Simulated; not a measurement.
# Ca2Hg, PBE: a self-consistent calculation at fixed positions

Program: an electronic-structure code (development build), plane waves with its own PAW datasets. The cell is a known structure type with other elements put in, then strained and with its atoms displaced. It was generated, and needn't be a real material.

## Input

Lengths are in Å, energies in eV and positions fractional. Keys for the starting density, mixing and convergence are left out.

```yaml
crystal:
  lattice:
    - [1.936779, 3.379333, 0.039296]
    - [-2.002162, 3.417082, 0.012979]
    - [-1.934484, 1.204229, 7.017112]
  atoms:
    - { symbol: Ca, position: [0.268602, 0.484639, 0.805452] }
    - { symbol: Ca, position: [0.734905, 0.543166, 0.20318] }
    - { symbol: Hg, position: [0.008842, 0.960605, 0.99212] }
kpoints:
  mp_grid: { grid: [5, 6, 3], shift: [0.0, 0.0, 0.0] }
magnetization:
  spin_polarized: false
scf:
  occupations: { method: fermi_dirac }
  lower_state_search: "off"
hamiltonian:
  pseudopotentials: { kind: paw }
  xc: pbe
basis:
  ecutwfc: 420
```

## Result

- Free energy: -17445.4292 eV per cell, -5815.1431 eV per atom (its zero depends on the PAW datasets)
- Energy extrapolated to zero smearing: -17445.3876 eV per cell
- Valence electrons: 40
- k-points at the start of the run: 46
- Spin: not polarised

Electrons near each atom are the smooth valence density's integral over a sphere (radii in Å: Ca 1.40, Hg 1.40). The spheres may overlap, only waves up to 11 Å⁻¹ are summed, and the values aren't ionic charges.

| Atom | Electrons |
|---|---|
| Ca 1 | 8.76 |
| Ca 2 | 8.65 |
| Hg 3 | 19.03 |

Long-wave Fourier components of the smooth valence density, as its integral over the cell times exp(-iG·r), in electrons:

| h k l | d, Å | Re | Im |
|---|---|---|---|
| 0 0 1 | 7.021 | 23.8 | 0.77 |
| 0 0 2 | 3.510 | 3.87 | 1.93 |
| 0 1 1 | 3.389 | 11.4 | 4.25 |
| 1 0 0 | 3.346 | 12.3 | -0.76 |
| 1 1 0 | 3.346 | 12.4 | 2.74 |
| 0 1 0 | 3.271 | 1.24 | 4.31 |
| 1 1 1 | 3.248 | 1.46 | 4.64 |
| 1 0 -1 | 3.200 | 1.59 | -1.57 |
| 0 1 2 | 2.872 | 20.8 | 2.73 |
| 1 0 1 | 2.869 | 21.7 | -0.46 |
| 1 1 -1 | 2.835 | 21.5 | 1.01 |
| 0 1 -1 | 2.668 | 5.93 | 2.51 |
| 1 1 2 | 2.665 | 5.23 | 4.03 |
| 1 0 -2 | 2.611 | 5.65 | -1.90 |

This state isn't known to be the ground state.
